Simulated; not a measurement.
# Ag3Ge3Lu3, a composed functional: a self-consistent calculation at fixed positions

Program: an electronic-structure code (development build), plane waves with its own PAW datasets. The cell is a known structure type with other elements put in, then strained and with its atoms displaced. It was generated, and needn't be a real material.

## Input

Lengths are in Å, energies in eV and positions fractional. Keys for the starting density, mixing and convergence are left out.

```yaml
crystal:
  lattice:
    - [3.47212, 6.039027, 0.126213]
    - [-3.470429, 6.038051, 0.015043]
    - [0.065562, 0.048096, 4.11952]
  atoms:
    - { symbol: Ag, position: [0.250308, 0.747927, 0.488055] }
    - { symbol: Ag, position: [0.771932, 0.00888, 0.546821] }
    - { symbol: Ag, position: [0.02, 0.24962, 0.470274] }
    - { symbol: Ge, position: [0.967126, 0.003065, 0.981476] }
    - { symbol: Ge, position: [0.35701, 0.313549, 0.469541] }
    - { symbol: Ge, position: [0.65377, 0.696933, 0.503571] }
    - { symbol: Lu, position: [0.5973, 0.425917, 0.07367] }
    - { symbol: Lu, position: [0.413229, 0.969877, 0.016291] }
    - { symbol: Lu, position: [0.04452, 0.518141, 0.01871] }
kpoints:
  mp_grid: { grid: [3, 3, 5], shift: [0.0, 0.5, 0.5] }
magnetization:
  spin_polarized: false
scf:
  occupations: { method: fermi_dirac }
  lower_state_search: "off"
hamiltonian:
  pseudopotentials: { kind: paw }
  xc: { exchange: slater, correlation: vwn5 }
basis:
  ecutwfc: 420
```

## Result

- Free energy: -78509.9825 eV per cell, -8723.3314 eV per atom (its zero depends on the PAW datasets)
- Energy extrapolated to zero smearing: -78509.9550 eV per cell
- Valence electrons: 174
- k-points at the start of the run: 23
- Spin: not polarised

Electrons near each atom are the smooth valence density's integral over a sphere (radii in Å: Ag 1.40, Ge 1.40, Lu 1.40). The spheres may overlap, only waves up to 11 Å⁻¹ are summed, and the values aren't ionic charges.

| Atom | Electrons |
|---|---|
| Ag 1 | 18.26 |
| Ag 2 | 18.37 |
| Ag 3 | 18.29 |
| Ge 4 | 13.25 |
| Ge 5 | 13.26 |
| Ge 6 | 13.21 |
| Lu 7 | 23.00 |
| Lu 8 | 22.96 |
| Lu 9 | 22.96 |

Long-wave Fourier components of the smooth valence density, as the integral over the cell of the density times exp(-iG·r), in electrons:

| h k l | d, Å | Re | Im |
|---|---|---|---|
| 1 1 0 | 6.037 | 1.97 | -6.42 |
| 0 1 0 | 6.018 | 0.14 | -4.18 |
| 1 0 0 | 6.016 | 0.52 | -4.14 |
| 0 0 1 | 4.117 | 2.09 | -13.5 |
| 1 2 0 | 3.482 | 7.70 | -0.98 |
| 2 1 0 | 3.481 | -8.49 | 21.3 |
| 1 -1 0 | 3.470 | -7.36 | 10.4 |
| 1 0 1 | 3.462 | -8.59 | 5.47 |
| 1 1 1 | 3.439 | -13.9 | -8.74 |
| 0 1 -1 | 3.424 | -3.67 | -15.6 |
| 0 1 1 | 3.373 | -16.4 | 11.5 |
| 1 1 -1 | 3.365 | -1.11 | -3.25 |
| 1 0 -1 | 3.337 | -0.15 | -7.67 |
| 2 2 0 | 3.019 | 19.9 | 12.9 |

This state isn't known to be the ground state.
